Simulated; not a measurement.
# In8CoCe2Sb, PBE: a self-consistent calculation at fixed positions

Program: an electronic-structure code (development build), plane waves with its own PAW datasets. The cell is a crystal's, with a point defect. It was generated, and needn't be a real material.

## Input

Lengths are in Å, energies in eV and positions fractional. Keys for the starting density, mixing and convergence are left out.

```yaml
crystal:
  lattice:
    - [4.984626, 0.026276, -0.023266]
    - [0.026276, 4.959745, -0.050287]
    - [-0.06143, -0.132772, 12.720966]
  atoms:
    - { symbol: In, position: [0.983575, 0.509784, 0.495705] }
    - { symbol: In, position: [0.468114, 0.001169, 0.505669] }
    - { symbol: In, position: [0.488592, 0.526086, 0.28664] }
    - { symbol: In, position: [0.498446, 0.509283, 0.710105] }
    - { symbol: Co, position: [0.002671, 0.004223, 0.993993] }
    - { symbol: Ce, position: [0.997998, 0.000918, 0.307274] }
    - { symbol: Ce, position: [0.003466, 0.987989, 0.684801] }
    - { symbol: In, position: [0.025849, 0.493862, 0.119533] }
    - { symbol: In, position: [0.493224, 0.009249, 0.121439] }
    - { symbol: In, position: [0.991982, 0.499796, 0.889071] }
    - { symbol: In, position: [0.484732, 0.986963, 0.877413] }
    - { symbol: Sb, position: [0.578057, 0.60534, 0.03814] }
kpoints:
  mp_grid: { grid: [4, 4, 2], shift: [0.5, 0.0, 0.0] }
magnetization:
  spin_polarized: false
scf:
  occupations: { method: fermi_dirac }
  lower_state_search: "off"
hamiltonian:
  pseudopotentials: { kind: paw }
  xc: pbe
basis:
  ecutwfc: 420
```

## Result

- Free energy: -69542.9413 eV per cell, -5795.2451 eV per atom (its zero depends on the PAW datasets)
- Energy extrapolated to zero smearing: -69542.6077 eV per cell
- Valence electrons: 160
- k-points at the start of the run: 16
- Spin: not polarised

Electrons near each atom are the smooth valence density's integral over a sphere (radii in Å: In 1.40, Co 1.39, Ce 1.40, Sb 1.40). The spheres may overlap, only waves up to 11 Å⁻¹ are summed, and the values aren't ionic charges.

| Atom | Electrons |
|---|---|
| In 1 | 11.36 |
| In 2 | 11.37 |
| In 3 | 11.40 |
| In 4 | 11.36 |
| Co 5 | 16.35 |
| Ce 6 | 9.27 |
| Ce 7 | 9.26 |
| In 8 | 11.64 |
| In 9 | 11.77 |
| In 10 | 11.46 |
| In 11 | 11.45 |
| Sb 12 | 13.56 |

Long-wave Fourier components of the smooth valence density, as its integral over the cell times exp(-iG·r), in electrons:

| h k l | d, Å | Re | Im |
|---|---|---|---|
| 0 0 1 | 12.719 | 28.0 | -3.40 |
| 0 0 2 | 6.359 | 20.0 | -6.21 |
| 1 0 0 | 4.984 | 0.15 | 0.87 |
| 0 1 0 | 4.959 | 1.26 | 10.2 |
| 1 0 -1 | 4.655 | 4.25 | 2.57 |
| 0 1 -1 | 4.652 | 3.32 | 1.54 |
| 1 0 1 | 4.626 | 4.26 | 6.36 |
| 0 1 1 | 4.588 | 5.28 | 8.70 |
| 0 0 3 | 4.239 | 5.63 | -3.32 |
| 0 1 -2 | 3.950 | 10.5 | -0.07 |
| 1 0 -2 | 3.941 | 13.6 | -2.48 |
| 1 0 2 | 3.905 | 15.2 | 10.4 |
| 0 1 2 | 3.872 | 13.3 | 7.60 |
| 1 1 0 | 3.534 | -4.88 | -13.5 |

This state isn't known to be the ground state.
